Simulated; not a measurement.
# Li3PrBi2, r2SCAN: a self-consistent calculation at fixed positions

Program: an electronic-structure code (development build), plane waves with its own PAW datasets. The cell is strained, with displaced atoms. It was generated, and needn't be a real material.

## Input

Lengths are in Å, energies in eV and positions fractional. Keys for the starting density, mixing and convergence are left out.

```yaml
crystal:
  lattice:
    - [2.231957, 3.984528, 0.034563]
    - [-2.166071, 3.946489, -0.082842]
    - [0.187031, -0.044404, 8.00889]
  atoms:
    - { symbol: Li, position: [0.329402, 0.352, 0.641303] }
    - { symbol: Li, position: [0.66856, 0.672688, 0.344924] }
    - { symbol: Li, position: [0.984037, 0.015236, 0.503266] }
    - { symbol: Pr, position: [0.994145, 0.019939, 0.002871] }
    - { symbol: Bi, position: [0.333581, 0.331466, 0.255827] }
    - { symbol: Bi, position: [0.676462, 0.653587, 0.749927] }
kpoints:
  mp_grid: { grid: [5, 5, 3], shift: [0.0, 0.5, 0.5] }
magnetization:
  spin_polarized: false
scf:
  occupations: { method: fermi_dirac }
  lower_state_search: standard
hamiltonian:
  pseudopotentials: { kind: paw }
  xc: r2scan
basis:
  ecutwfc: 500
```

## Result

- Free energy: -32389.4376 eV per cell, -5398.2396 eV per atom (its zero depends on the PAW datasets)
- Energy extrapolated to zero smearing: -32389.2623 eV per cell
- Valence electrons: 52
- k-points at the start of the run: 38
- Spin: not polarised

Electrons near each atom are the smooth valence density's integral over a sphere (radii in Å: Li 1.40, Pr 1.40, Bi 1.40). The spheres may overlap, only waves up to 11 Å⁻¹ are summed, and the values aren't ionic charges.

| Atom | Electrons |
|---|---|
| Li 1 | 2.79 |
| Li 2 | 2.82 |
| Li 3 | 2.49 |
| Pr 4 | 10.35 |
| Bi 5 | 13.09 |
| Bi 6 | 13.07 |

Long-wave Fourier components of the smooth valence density, as its integral over the cell times exp(-iG·r), in electrons:

| h k l | d, Å | Re | Im |
|---|---|---|---|
| 0 0 1 | 8.001 | 4.83 | -0.27 |
| 0 0 2 | 4.000 | -12.1 | 0.28 |
| 1 1 0 | 3.965 | -2.50 | -0.68 |
| 1 0 0 | 3.872 | -2.05 | 0.78 |
| 0 1 0 | 3.815 | -3.41 | -1.45 |
| 1 1 -1 | 3.570 | -7.33 | -1.55 |
| 1 0 1 | 3.538 | -7.45 | 0.98 |
| 1 1 1 | 3.535 | 19.6 | -0.69 |
| 0 1 -1 | 3.512 | 19.2 | 0.64 |
| 1 0 -1 | 3.434 | 19.2 | -0.04 |
| 0 1 1 | 3.379 | -6.56 | -1.28 |
| 1 0 2 | 2.837 | 11.9 | -0.62 |
| 1 1 -2 | 2.833 | 12.2 | 0.60 |
| 0 1 -2 | 2.832 | 17.6 | -0.49 |

This state isn't known to be the ground state.
